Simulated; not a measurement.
# Ge2Co2Na4O8, LDA: a self-consistent calculation at fixed positions

Program: an electronic-structure code (development build), plane waves with its own PAW datasets. The cell is a known structure type with other elements put in, then strained and with its atoms displaced. It was generated, and needn't be a real material.

## Input

Lengths are in Å, energies in eV and positions fractional. Keys for the starting density, mixing and convergence are left out.

```yaml
crystal:
  lattice:
    - [7.173685, -0.017724, 0.030902]
    - [-0.01383, 5.579614, -0.00971]
    - [0.029173, -0.009283, 5.314818]
  atoms:
    - { symbol: Ge, position: [0.248427, 0.670346, 0.001843] }
    - { symbol: Ge, position: [0.740892, 0.323393, 0.504173] }
    - { symbol: Co, position: [0.00114, 0.164337, 0.981382] }
    - { symbol: Co, position: [0.490147, 0.83368, 0.508818] }
    - { symbol: Na, position: [0.241761, 0.319493, 0.493441] }
    - { symbol: Na, position: [0.753119, 0.68115, 0.987682] }
    - { symbol: Na, position: [0.994427, 0.812318, 0.489404] }
    - { symbol: Na, position: [0.497771, 0.183867, 0.98882] }
    - { symbol: O, position: [0.227116, 0.368626, 0.91446] }
    - { symbol: O, position: [0.722469, 0.619412, 0.420895] }
    - { symbol: O, position: [0.282263, 0.703861, 0.337456] }
    - { symbol: O, position: [0.779678, 0.291017, 0.828317] }
    - { symbol: O, position: [0.045592, 0.844779, 0.946136] }
    - { symbol: O, position: [0.549526, 0.163012, 0.426854] }
    - { symbol: O, position: [0.458633, 0.795973, 0.852836] }
    - { symbol: O, position: [0.94297, 0.206445, 0.368824] }
kpoints:
  mp_grid: { grid: [3, 3, 4], shift: [0.0, 0.0, 0.0] }
magnetization:
  spin_polarized: false
scf:
  occupations: { method: fermi_dirac }
  lower_state_search: "off"
hamiltonian:
  pseudopotentials: { kind: paw }
  xc: lda
basis:
  ecutwfc: 420
```

## Result

- Free energy: -28865.6772 eV per cell, -1804.1048 eV per atom (its zero depends on the PAW datasets)
- Energy extrapolated to zero smearing: -28865.2973 eV per cell
- Valence electrons: 146
- k-points at the start of the run: 19
- Spin: not polarised

Electrons near each atom are the smooth valence density's integral over a sphere (radii in Å: Ge 1.40, Co 1.39, Na 1.40, O 0.95). The spheres may overlap, only waves up to 11 Å⁻¹ are summed, and the values aren't ionic charges.

| Atom | Electrons |
|---|---|
| Ge 1 | 14.65 |
| Ge 2 | 15.46 |
| Co 3 | 16.98 |
| Co 4 | 17.07 |
| Na 5 | 8.43 |
| Na 6 | 8.42 |
| Na 7 | 8.44 |
| Na 8 | 8.49 |
| O 9 | 5.70 |
| O 10 | 5.71 |
| O 11 | 5.68 |
| O 12 | 5.71 |
| O 13 | 5.72 |
| O 14 | 5.77 |
| O 15 | 5.68 |
| O 16 | 5.69 |

Long-wave Fourier components of the smooth valence density, as its integral over the cell times exp(-iG·r), in electrons:

| h k l | d, Å | Re | Im |
|---|---|---|---|
| 1 0 0 | 7.173 | -0.35 | -0.22 |
| 0 1 0 | 5.580 | 2.08 | -0.62 |
| 0 0 1 | 5.315 | -0.72 | 3.13 |
| 1 -1 0 | 4.415 | -14.6 | 14.9 |
| 1 1 0 | 4.394 | 15.2 | -14.9 |
| 1 0 1 | 4.290 | 18.0 | -17.1 |
| 1 0 -1 | 4.250 | 20.7 | -14.3 |
| 0 1 -1 | 3.855 | -1.87 | -3.12 |
| 0 1 1 | 3.842 | 3.16 | -0.93 |
| 2 0 0 | 3.587 | 3.94 | 1.18 |
| 1 -1 1 | 3.411 | 9.02 | 5.32 |
| 1 1 1 | 3.392 | 11.2 | 5.36 |
| 1 -1 -1 | 3.381 | 13.0 | 6.10 |
| 1 1 -1 | 3.381 | 4.33 | 8.41 |

This state isn't known to be the ground state.
